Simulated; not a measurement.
# TlMnF4, RPBE +U: a self-consistent calculation at fixed positions

Program: an electronic-structure code (development build), plane waves with its own PAW datasets. The cell is a known structure type with other elements put in, at an estimated volume. It was generated, and needn't be a real material.

## Input

Lengths are in Å, energies in eV and positions fractional. Keys for the starting density, mixing and convergence are left out.

```yaml
crystal:
  lattice:
    - [3.68270992, 0.0, 0.0]
    - [0.0, 3.68270992, 0.0]
    - [0.0, 0.0, 6.48004729]
  atoms:
    - { symbol: Tl, position: [0.5, 0.5, 0.5] }
    - { symbol: Mn, position: [0.0, 0.0, 0.0] }
    - { symbol: F, position: [0.5, 0.0, 0.0] }
    - { symbol: F, position: [0.0, 0.5, 0.0] }
    - { symbol: F, position: [0.0, 0.0, 0.2728] }
    - { symbol: F, position: [0.0, 0.0, 0.7272] }
kpoints:
  mp_grid: { grid: [5, 5, 3], shift: [0.0, 0.0, 0.5] }
magnetization:
  spin_polarized: false
scf:
  occupations: { method: gaussian, width: 0.129 }
  lower_state_search: "off"
hamiltonian:
  pseudopotentials: { kind: paw }
  xc: rpbe
  hubbard:
    projectors: all-electron-ortho-atomic
    sites: [{ species: Mn, l: d, u_eff: 3.47 }]
basis:
  ecutwfc: 420
```

## Result

- Free energy: -18601.4135 eV per cell, -3100.2356 eV per atom (its zero depends on the PAW datasets)
- Energy extrapolated to zero smearing: -18601.3890 eV per cell
- Valence electrons: 56
- k-points at the start of the run: 12
- Spin: not polarised

Electrons near each atom are the smooth valence density's integral over a sphere (radii in Å: Tl 1.40, Mn 1.40, F 0.96). The spheres may overlap, only waves up to 11 Å⁻¹ are summed, and the values aren't ionic charges.

| Atom | Electrons |
|---|---|
| Tl 1 | 11.10 |
| Mn 2 | 16.63 |
| F 3 | 6.81 |
| F 4 | 6.81 |
| F 5 | 6.76 |
| F 6 | 6.76 |

Eigenvalues of the Hubbard occupation matrices (for one spin):

- Mn 2 3d: 0.18 0.25 0.61 0.61 0.97

Long-wave Fourier components of the smooth valence density, as the integral over the cell of the density times exp(-iG·r), in electrons:

| h k l | d, Å | Re | Im |
|---|---|---|---|
| 0 0 1 | 6.480 | 14.0 | 0.00 |
| 0 1 0 | 3.683 | 15.1 | 0.00 |
| 1 0 0 | 3.683 | 15.1 | 0.00 |
| 0 0 2 | 3.240 | 18.6 | 0.00 |
| 0 1 1 | 3.202 | 16.3 | 0.00 |
| 0 1 -1 | 3.202 | 16.3 | 0.00 |
| 1 0 1 | 3.202 | 16.3 | 0.00 |
| 1 0 -1 | 3.202 | 16.3 | 0.00 |
| 1 1 0 | 2.604 | 15.3 | 0.00 |
| 1 -1 0 | 2.604 | 15.3 | 0.00 |
| 0 1 2 | 2.433 | -5.72 | 0.00 |
| 0 1 -2 | 2.433 | -5.72 | 0.00 |
| 1 0 2 | 2.433 | -5.72 | 0.00 |
| 1 0 -2 | 2.433 | -5.72 | 0.00 |

A later search on this cell and these settings reached a state 83 meV per atom lower, so the state above isn't the ground state. Spin polarisation was switched off, and a magnetic state may lie much lower.
